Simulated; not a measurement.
# BaPtHg3, r2SCAN: a self-consistent calculation at fixed positions

Program: an electronic-structure code (development build), plane waves with its own PAW datasets. The cell is disordered. It was generated, and needn't be a real material.

## Input

Lengths are in Å, energies in eV and positions fractional. Keys for the starting density, mixing and convergence are left out.

```yaml
crystal:
  lattice:
    - [5.3909, 0.990588, -0.057272]
    - [-0.25134, 5.352415, 0.295557]
    - [-0.255836, 0.796107, 4.831009]
  atoms:
    - { symbol: Ba, position: [0.197875, 0.456522, 0.527672] }
    - { symbol: Pt, position: [0.076094, 0.054381, 0.149884] }
    - { symbol: Hg, position: [0.666212, 0.807228, 0.309315] }
    - { symbol: Hg, position: [0.415697, 0.867299, 0.808504] }
    - { symbol: Hg, position: [0.6177, 0.366939, 0.073131] }
kpoints:
  mp_grid: { grid: [4, 4, 4], shift: [0.0, 0.0, 0.5] }
magnetization:
  spin_polarized: false
scf:
  occupations: { method: fermi_dirac }
  lower_state_search: "off"
hamiltonian:
  pseudopotentials: { kind: paw }
  xc: r2scan
basis:
  ecutwfc: 500
```

## Result

- Free energy: -59985.6222 eV per cell, -11997.1244 eV per atom (its zero depends on the PAW datasets)
- Energy extrapolated to zero smearing: -59985.5912 eV per cell
- Valence electrons: 88
- k-points at the start of the run: 32
- Spin: not polarised

Electrons near each atom are the smooth valence density's integral over a sphere (radii in Å: Ba 1.40, Pt 1.40, Hg 1.40). The spheres may overlap, only waves up to 11 Å⁻¹ are summed, and the values aren't ionic charges.

| Atom | Electrons |
|---|---|
| Ba 1 | 7.40 |
| Pt 2 | 16.91 |
| Hg 3 | 18.70 |
| Hg 4 | 18.72 |
| Hg 5 | 18.66 |

Long-wave Fourier components of the smooth valence density, as its integral over the cell times exp(-iG·r), in electrons:

| h k l | d, Å | Re | Im |
|---|---|---|---|
| 1 0 0 | 5.421 | -20.1 | 4.11 |
| 0 1 0 | 5.182 | 13.9 | 8.90 |
| 0 0 1 | 4.774 | 17.1 | -18.1 |
| 1 1 0 | 4.049 | 3.38 | -21.7 |
| 0 1 1 | 3.987 | -0.70 | -14.6 |
| 1 0 -1 | 3.702 | -25.0 | 11.6 |
| 1 -1 0 | 3.502 | 7.67 | 3.73 |
| 1 0 1 | 3.475 | 12.2 | -6.64 |
| 1 1 1 | 3.304 | 26.1 | -14.1 |
| 0 1 -1 | 3.173 | 8.36 | -9.56 |
| 1 -1 -1 | 3.127 | 1.34 | 9.86 |
| 1 1 -1 | 2.909 | 17.4 | -6.92 |
| 2 0 0 | 2.711 | 4.46 | -21.0 |
| 1 -1 1 | 2.595 | -2.20 | -38.5 |

This state isn't known to be the ground state.
